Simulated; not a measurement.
# Ba2CaYO6, a composed functional: a self-consistent calculation at fixed positions

Program: an electronic-structure code (development build), plane waves with its own PAW datasets. The cell is a known structure type with other elements put in, at an estimated volume. It was generated, and needn't be a real material.

## Input

Lengths are in Å, energies in eV and positions fractional. Keys for the starting density, mixing and convergence are left out.

```yaml
crystal:
  lattice:
    - [0.0, 4.349155, 4.349155]
    - [4.349155, 0.0, 4.349155]
    - [4.349155, 4.349155, 0.0]
  atoms:
    - { symbol: Ba, position: [0.25, 0.25, 0.25] }
    - { symbol: Ba, position: [0.75, 0.75, 0.75] }
    - { symbol: Ca, position: [0.0, 0.0, 0.0] }
    - { symbol: "Y", position: [0.5, 0.5, 0.5] }
    - { symbol: O, position: [0.72814, 0.27186, 0.27186] }
    - { symbol: O, position: [0.27186, 0.72814, 0.27186] }
    - { symbol: O, position: [0.27186, 0.72814, 0.72814] }
    - { symbol: O, position: [0.72814, 0.27186, 0.72814] }
    - { symbol: O, position: [0.27186, 0.27186, 0.72814] }
    - { symbol: O, position: [0.72814, 0.72814, 0.27186] }
kpoints:
  mp_grid: { grid: [4, 4, 4], shift: [0.0, 0.0, 0.0] }
magnetization:
  spin_polarized: false
scf:
  occupations: { method: fermi_dirac, width: 0.0282 }
  lower_state_search: "off"
hamiltonian:
  pseudopotentials: { kind: paw }
  xc: { exchange: b88, correlation: lyp }
basis:
  ecutwfc: 420
```

## Result

- Free energy: -21042.9300 eV per cell, -2104.2930 eV per atom (its zero depends on the PAW datasets)
- Energy extrapolated to zero smearing: -21042.9118 eV per cell
- Valence electrons: 77
- k-points at the start of the run: 8
- Spin: not polarised

Electrons near each atom are the smooth valence density's integral over a sphere (radii in Å: Ba 1.40, Ca 1.40, Y 1.40, O 0.95). The spheres may overlap, only waves up to 11 Å⁻¹ are summed, and the values aren't ionic charges.

| Atom | Electrons |
|---|---|
| Ba 1 | 7.31 |
| Ba 2 | 7.31 |
| Ca 3 | 8.64 |
| Y 4 | 10.36 |
| O 5 | 5.61 |
| O 6 | 5.61 |
| O 7 | 5.61 |
| O 8 | 5.61 |
| O 9 | 5.61 |
| O 10 | 5.61 |

Long-wave Fourier components of the smooth valence density, as its integral over the cell times exp(-iG·r), in electrons:

| h k l | d, Å | Re | Im |
|---|---|---|---|
| 0 0 1 | 5.022 | -4.91 | 0.00 |
| 0 1 0 | 5.022 | -4.91 | 0.00 |
| 1 0 0 | 5.022 | -4.91 | 0.00 |
| 1 1 1 | 5.022 | -4.91 | 0.00 |
| 0 1 1 | 4.349 | 14.4 | 0.00 |
| 1 0 1 | 4.349 | 14.4 | 0.00 |
| 1 1 0 | 4.349 | 14.4 | 0.00 |
| 1 2 1 | 3.075 | 9.91 | 0.00 |
| 2 1 1 | 3.075 | 9.91 | 0.00 |
| 0 1 -1 | 3.075 | 9.91 | 0.00 |
| 1 0 -1 | 3.075 | 9.91 | 0.00 |
| 1 1 2 | 3.075 | 9.91 | 0.00 |
| 1 -1 0 | 3.075 | 9.91 | 0.00 |
| 0 1 2 | 2.623 | 1.53 | 0.00 |

This state isn't known to be the ground state.
